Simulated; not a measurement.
# Ni2Ca2Ge2H2, PBE: a self-consistent calculation at fixed positions

Program: an electronic-structure code (development build), plane waves with its own PAW datasets. The cell is a crystal's, with a point defect. It was generated, and needn't be a real material.

## Input

Lengths are in Å, energies in eV and positions fractional. Keys for the starting density, mixing and convergence are left out.

```yaml
crystal:
  lattice:
    - [3.952495, 0.055785, -0.071581]
    - [0.055785, 4.000423, 0.002171]
    - [-0.138879, 0.004213, 7.655381]
  atoms:
    - { symbol: Ni, position: [0.234966, 0.237254, 0.145597] }
    - { symbol: Ca, position: [0.716587, 0.72655, 0.8444] }
    - { symbol: Ni, position: [0.782093, 0.218959, 0.51652] }
    - { symbol: Ca, position: [0.225641, 0.788342, 0.503582] }
    - { symbol: Ge, position: [0.199338, 0.242003, 0.651428] }
    - { symbol: Ge, position: [0.757809, 0.757737, 0.331403] }
    - { symbol: H, position: [0.742262, 0.279292, 0.008154] }
    - { symbol: H, position: [0.237252, 0.741203, 0.019816] }
kpoints:
  mp_grid: { grid: [5, 5, 3], shift: [0.5, 0.0, 0.5] }
magnetization:
  spin_polarized: false
scf:
  occupations: { method: fermi_dirac }
  lower_state_search: "off"
hamiltonian:
  pseudopotentials: { kind: paw }
  xc: pbe
basis:
  ecutwfc: 420
```

## Result

- Free energy: -23927.9641 eV per cell, -2990.9955 eV per atom (its zero depends on the PAW datasets)
- Energy extrapolated to zero smearing: -23927.8730 eV per cell
- Valence electrons: 86
- k-points at the start of the run: 38
- Spin: not polarised

Electrons near each atom are the smooth valence density's integral over a sphere (radii in Å: Ni 1.38, Ca 1.40, Ge 1.40, H 0.66). The spheres may overlap, only waves up to 11 Å⁻¹ are summed, and the values aren't ionic charges.

| Atom | Electrons |
|---|---|
| Ni 1 | 16.96 |
| Ca 2 | 8.52 |
| Ni 3 | 18.37 |
| Ca 4 | 9.58 |
| Ge 5 | 13.95 |
| Ge 6 | 13.05 |
| H 7 | 0.59 |
| H 8 | 0.57 |

Long-wave Fourier components of the smooth valence density, as the integral over the cell of the density times exp(-iG·r), in electrons:

| h k l | d, Å | Re | Im |
|---|---|---|---|
| 0 0 1 | 7.652 | -22.7 | -5.12 |
| 0 1 0 | 3.999 | 5.78 | -16.6 |
| 1 0 0 | 3.949 | 8.24 | 0.07 |
| 0 0 2 | 3.826 | 7.60 | -13.0 |
| 1 0 -1 | 3.562 | -5.34 | -12.9 |
| 0 1 1 | 3.547 | -2.56 | 2.30 |
| 0 1 -1 | 3.542 | -7.36 | 4.95 |
| 1 0 1 | 3.459 | -6.67 | -12.1 |
| 1 1 0 | 2.850 | -16.1 | -7.24 |
| 1 0 -2 | 2.799 | 33.6 | 12.0 |
| 1 -1 0 | 2.771 | 18.1 | 5.83 |
| 0 1 2 | 2.767 | -33.0 | -10.2 |
| 0 1 -2 | 2.762 | 39.4 | -5.45 |
| 1 0 2 | 2.699 | -28.2 | 1.75 |

This state isn't known to be the ground state. Spin polarisation was switched off, and a magnetic state may lie much lower.
